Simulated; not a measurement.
# Cl2Sc2, r2SCAN: a self-consistent calculation at fixed positions

Program: an electronic-structure code (development build), plane waves with its own PAW datasets. The cell is strained, with displaced atoms. It was generated, and needn't be a real material.

## Input

Lengths are in Å, energies in eV and positions fractional. Keys for the starting density, mixing and convergence are left out.

```yaml
crystal:
  lattice:
    - [3.521277, -0.000564, 0.000837]
    - [-1.761127, 3.04739, -0.00078]
    - [-1.758656, 1.014916, 9.023603]
  atoms:
    - { symbol: Cl, position: [0.417946, 0.635138, 0.18383] }
    - { symbol: Cl, position: [0.601719, 0.402413, 0.838781] }
    - { symbol: Sc, position: [0.237747, 0.809343, 0.640254] }
    - { symbol: Sc, position: [0.78, 0.259832, 0.333885] }
kpoints:
  mp_grid: { grid: [6, 6, 2], shift: [0.0, 0.0, 0.5] }
magnetization:
  spin_polarized: false
scf:
  occupations: { method: fermi_dirac, width: 0.0735 }
  lower_state_search: "off"
hamiltonian:
  pseudopotentials: { kind: paw }
  xc: r2scan
basis:
  ecutwfc: 500
```

## Result

- Free energy: -6454.4127 eV per cell, -1613.6032 eV per atom (its zero depends on the PAW datasets)
- Energy extrapolated to zero smearing: -6454.3616 eV per cell
- Valence electrons: 36
- k-points at the start of the run: 36
- Spin: not polarised

Electrons near each atom are the smooth valence density's integral over a sphere (radii in Å: Cl 1.28, Sc 1.40). The spheres may overlap, only waves up to 11 Å⁻¹ are summed, and the values aren't ionic charges.

| Atom | Electrons |
|---|---|
| Cl 1 | 6.38 |
| Cl 2 | 6.24 |
| Sc 3 | 9.31 |
| Sc 4 | 9.59 |

Long-wave Fourier components of the smooth valence density, as its integral over the cell times exp(-iG·r), in electrons:

| h k l | d, Å | Re | Im |
|---|---|---|---|
| 0 0 1 | 9.024 | -5.56 | -1.35 |
| 0 0 2 | 4.512 | -11.1 | 0.06 |
| 1 -1 -1 | 3.030 | -1.16 | -0.37 |
| 1 0 0 | 3.029 | -4.25 | 0.31 |
| 0 1 0 | 3.028 | -3.32 | 0.15 |
| 0 0 3 | 3.008 | 4.85 | 4.45 |
| 1 -1 0 | 2.975 | -9.93 | -1.80 |
| 1 0 -1 | 2.974 | -10.3 | 1.49 |
| 0 1 1 | 2.973 | -9.40 | 1.22 |
| 1 0 1 | 2.780 | 3.21 | 0.92 |
| 1 -1 -2 | 2.780 | 1.20 | -1.13 |
| 0 1 -1 | 2.779 | 2.20 | -2.18 |
| 1 -1 1 | 2.658 | 14.1 | 2.05 |
| 1 0 -2 | 2.656 | 15.0 | -1.75 |

This state isn't known to be the ground state.
